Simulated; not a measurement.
# PbNiF6, r2SCAN with spin-orbit coupling: a self-consistent calculation at fixed positions

Program: an electronic-structure code (development build), plane waves with its own PAW datasets. The cell is strained, with displaced atoms. It was generated, and needn't be a real material.

## Input

Lengths are in Å, energies in eV and positions fractional. Keys for the starting density, mixing and convergence are left out.

```yaml
crystal:
  lattice:
    - [2.485673, 4.403049, 0.029314]
    - [-2.500335, 4.411514, 0.050423]
    - [-0.01402, -2.896949, 4.542192]
  atoms:
    - { symbol: Pb, position: [0.496238, 0.496982, 0.492311] }
    - { symbol: Ni, position: [0.010555, 0.006575, 0.995849], spin: 2, spin_axis: [-0.0026, -0.53773, 0.84311] }
    - { symbol: F, position: [0.231656, 0.629758, 0.766395] }
    - { symbol: F, position: [0.900093, 0.238446, 0.761918] }
    - { symbol: F, position: [0.614888, 0.897785, 0.750246] }
    - { symbol: F, position: [0.771515, 0.37073, 0.240827] }
    - { symbol: F, position: [0.109604, 0.753162, 0.238659] }
    - { symbol: F, position: [0.386962, 0.094697, 0.233746] }
kpoints:
  mp_grid: { grid: [4, 4, 4], shift: [0.0, 0.5, 0.0] }
magnetization:
  noncollinear: true
  spin_orbit: true
scf:
  occupations: { method: fermi_dirac }
hamiltonian:
  pseudopotentials: { kind: paw_fr }
  xc: r2scan
basis:
  ecutwfc: 500
```

## Result

- Free energy: -22588.6158 eV per cell, -2823.5770 eV per atom (its zero depends on the PAW datasets)
- Energy extrapolated to zero smearing: -22588.6153 eV per cell
- Valence electrons: 74
- k-points at the start of the run: 64
- Spin: spinor wavefunctions
- Total spin moment of the cell: about (0.0, -1.1, 1.7) μB

Electrons near each atom are the smooth valence density's integral over a sphere (radii in Å: Pb 1.40, Ni 1.38, F 0.96). The spheres may overlap, only waves up to 11 Å⁻¹ are summed, and the values aren't ionic charges. The spin moments are the program's own, under a smooth weight round each atom that overlaps its neighbours', so an atom can show some of a neighbour's spin and they needn't add up to the total.

| Atom | Electrons | Spin moment (x, y, z), μB |
|---|---|---|
| Pb 1 | 12.29 | 0.00, -0.01, 0.02 |
| Ni 2 | 18.45 | -0.01, -0.91, 1.42 |
| F 3 | 6.78 | 0.00, -0.08, 0.13 |
| F 4 | 6.79 | 0.00, -0.08, 0.13 |
| F 5 | 6.74 | 0.00, -0.05, 0.08 |
| F 6 | 6.78 | 0.00, -0.07, 0.10 |
| F 7 | 6.78 | 0.00, -0.05, 0.08 |
| F 8 | 6.77 | 0.00, -0.07, 0.11 |

Long-wave Fourier components of the smooth valence density, as its integral over the cell times exp(-iG·r), in electrons:

| h k l | d, Å | Re | Im |
|---|---|---|---|
| 0 0 1 | 4.568 | 8.05 | -0.05 |
| 1 1 -1 | 4.173 | 7.37 | -1.82 |
| 0 1 0 | 4.162 | 7.74 | -0.52 |
| 1 0 0 | 4.134 | 7.54 | -1.47 |
| 1 1 0 | 3.737 | 26.7 | -1.53 |
| 1 0 -1 | 3.660 | 26.6 | -2.33 |
| 0 1 -1 | 3.643 | 26.6 | -1.60 |
| 0 1 1 | 2.712 | 16.1 | 0.29 |
| 1 0 1 | 2.690 | 16.7 | -0.50 |
| 1 1 -2 | 2.681 | 16.4 | -3.40 |
| 1 2 -1 | 2.535 | 4.29 | -2.21 |
| 2 1 -1 | 2.527 | 5.55 | -2.04 |
| 1 -1 0 | 2.493 | 2.54 | 0.17 |
| 1 1 1 | 2.346 | 5.57 | -1.38 |

This state isn't known to be the ground state.
